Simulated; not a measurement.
# Ga3Pd2La, PBE0: a self-consistent calculation at fixed positions

Program: an electronic-structure code (development build), plane waves with its own PAW datasets. The cell is a crystal's, with a point defect. It was generated, and needn't be a real material.

## Input

Lengths are in Å, energies in eV and positions fractional. Keys for the starting density, mixing and convergence are left out.

```yaml
crystal:
  lattice:
    - [5.588104, -0.114642, 0.048074]
    - [-2.893335, 4.923445, -0.018875]
    - [0.037759, 0.004682, 4.406822]
  atoms:
    - { symbol: Ga, position: [0.510614, 0.997639, 0.495956] }
    - { symbol: Ga, position: [0.494197, 0.506091, 0.508264] }
    - { symbol: Pd, position: [0.007905, 0.497949, 0.50592], spin: 1.0 }
    - { symbol: La, position: [0.025554, 0.00376, 0.005896] }
    - { symbol: Ga, position: [0.358808, 0.683846, 0.010644] }
    - { symbol: Pd, position: [0.658, 0.334333, 0.006447], spin: 1.0 }
kpoints:
  mp_grid: { grid: [2, 2, 2], shift: [0, 0, 0] }
magnetization:
  spin_polarized: true
scf:
  occupations: { method: fermi_dirac }
hamiltonian:
  pseudopotentials: { kind: paw }
  xc: pbe0
basis:
  ecutwfc: 420
```

## Result

The hybrid ran on the mesh above. Its free energy and density were then corrected to a 4×4×4 mesh, by adding the change that a PBE run showed between the two meshes.

- Free energy: -31557.6976 eV per cell, -5259.6163 eV per atom (its zero depends on the PAW datasets)
- Valence electrons: 86
- k-points at the start of the run: 8
- Spin: collinear, with every site's spin moment under 0.01 μB

Electrons near each atom are the smooth valence density's integral over a sphere (radii in Å: Ga 1.40, Pd 1.40, La 1.40). The spheres may overlap, only waves up to 11 Å⁻¹ are summed, and the values aren't ionic charges.

| Atom | Electrons |
|---|---|
| Ga 1 | 12.00 |
| Ga 2 | 11.99 |
| Pd 3 | 17.32 |
| La 4 | 8.11 |
| Ga 5 | 12.05 |
| Pd 6 | 17.35 |

Long-wave Fourier components of the smooth valence density, as its integral over the cell times exp(-iG·r), in electrons:

| h k l | d, Å | Re | Im |
|---|---|---|---|
| 1 -1 0 | 4.931 | -20.0 | -2.02 |
| 0 1 0 | 4.863 | -20.2 | -2.73 |
| 1 0 0 | 4.759 | -15.2 | 2.56 |
| 0 0 1 | 4.406 | -4.25 | -0.74 |
| 1 -1 1 | 3.308 | 7.16 | -5.08 |
| 0 1 1 | 3.270 | 6.92 | -3.42 |
| 1 -1 -1 | 3.263 | 6.94 | -6.25 |
| 0 1 -1 | 3.261 | 6.63 | -1.71 |
| 1 0 1 | 3.259 | -1.94 | 3.43 |
| 1 0 -1 | 3.208 | -1.87 | 1.95 |
| 1 -2 0 | 2.855 | 17.2 | -0.15 |
| 2 -1 0 | 2.792 | 11.6 | -2.49 |
| 1 1 0 | 2.755 | 11.5 | -1.45 |
| 2 -2 0 | 2.465 | 17.4 | -0.83 |

This state isn't known to be the ground state.
